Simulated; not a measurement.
# Er2As4Cu2, PBE +U: a self-consistent calculation at fixed positions

Program: an electronic-structure code (development build), plane waves with its own PAW datasets. The cell is strained, with displaced atoms. It was generated, and needn't be a real material.

## Input

Lengths are in Å, energies in eV and positions fractional. Keys for the starting density, mixing and convergence are left out.

```yaml
crystal:
  lattice:
    - [3.865941, 0.006501, -0.000105]
    - [0.006501, 3.843656, -0.002519]
    - [-0.000267, -0.006388, 9.755909]
  atoms:
    - { symbol: Er, position: [0.248584, 0.249012, 0.224316], spin: 3.0 }
    - { symbol: Er, position: [0.817947, 0.706317, 0.785492], spin: 3.0 }
    - { symbol: As, position: [0.726997, 0.137523, 0.012512] }
    - { symbol: As, position: [0.339576, 0.754486, 0.976937] }
    - { symbol: As, position: [0.70038, 0.722546, 0.345423] }
    - { symbol: As, position: [0.260798, 0.267669, 0.687921] }
    - { symbol: Cu, position: [0.768742, 0.269972, 0.481803], spin: 1.0 }
    - { symbol: Cu, position: [0.248825, 0.605378, 0.480572], spin: 1.0 }
kpoints:
  mp_grid: { grid: [5, 5, 2], shift: [0.0, 0.5, 0.0] }
magnetization:
  spin_polarized: true
scf:
  occupations: { method: fermi_dirac }
hamiltonian:
  pseudopotentials: { kind: paw }
  xc: pbe
  hubbard:
    projectors: all-electron-ortho-atomic
    sites:
      - { species: Cu, l: d, u_eff: 4.56 }
      - { species: Er, l: f, u_eff: 7.0 }
basis:
  ecutwfc: 420
```

## Result

- Free energy: -56850.0561 eV per cell, -7106.2570 eV per atom (its zero depends on the PAW datasets)
- Energy extrapolated to zero smearing: -56850.0296 eV per cell
- Valence electrons: 142
- k-points at the start of the run: 26
- Spin: collinear
- Total spin moment of the cell: about 6.0 μB

Electrons near each atom are the smooth valence density's integral over a sphere (radii in Å: Er 1.40, As 1.40, Cu 1.40). The spheres may overlap, only waves up to 11 Å⁻¹ are summed, and the values aren't ionic charges. The spin moments are the program's own, from other spheres that don't overlap.

| Atom | Electrons | Spin moment, μB |
|---|---|---|
| Er 1 | 19.87 | 3.01 |
| Er 2 | 20.07 | 2.99 |
| As 3 | 14.47 | -0.01 |
| As 4 | 14.51 | -0.01 |
| As 5 | 14.56 | -0.01 |
| As 6 | 14.25 | -0.01 |
| Cu 7 | 18.92 | 0.00 |
| Cu 8 | 19.00 | 0.00 |

Long-wave Fourier components of the smooth valence density, as the integral over the cell of the density times exp(-iG·r), in electrons:

| h k l | d, Å | Re | Im |
|---|---|---|---|
| 0 0 1 | 9.756 | -13.8 | -2.20 |
| 0 0 2 | 4.878 | 10.3 | 14.6 |
| 1 0 0 | 3.866 | -3.22 | -0.45 |
| 0 1 0 | 3.844 | -14.5 | -3.99 |
| 1 0 -1 | 3.594 | 2.82 | -6.85 |
| 1 0 1 | 3.594 | -14.3 | 8.23 |
| 0 1 -1 | 3.578 | 36.5 | 9.99 |
| 0 1 1 | 3.575 | 8.26 | 4.69 |
| 0 0 3 | 3.252 | -4.88 | -13.6 |
| 1 0 -2 | 3.030 | 13.4 | 7.92 |
| 1 0 2 | 3.030 | -30.9 | 6.37 |
| 0 1 -2 | 3.021 | 28.6 | 8.03 |
| 0 1 2 | 3.017 | -31.3 | -5.40 |
| 1 1 0 | 2.730 | -8.11 | 8.65 |

This state isn't known to be the ground state. An open f shell has many self-consistent states, and a run often ends in a higher one.
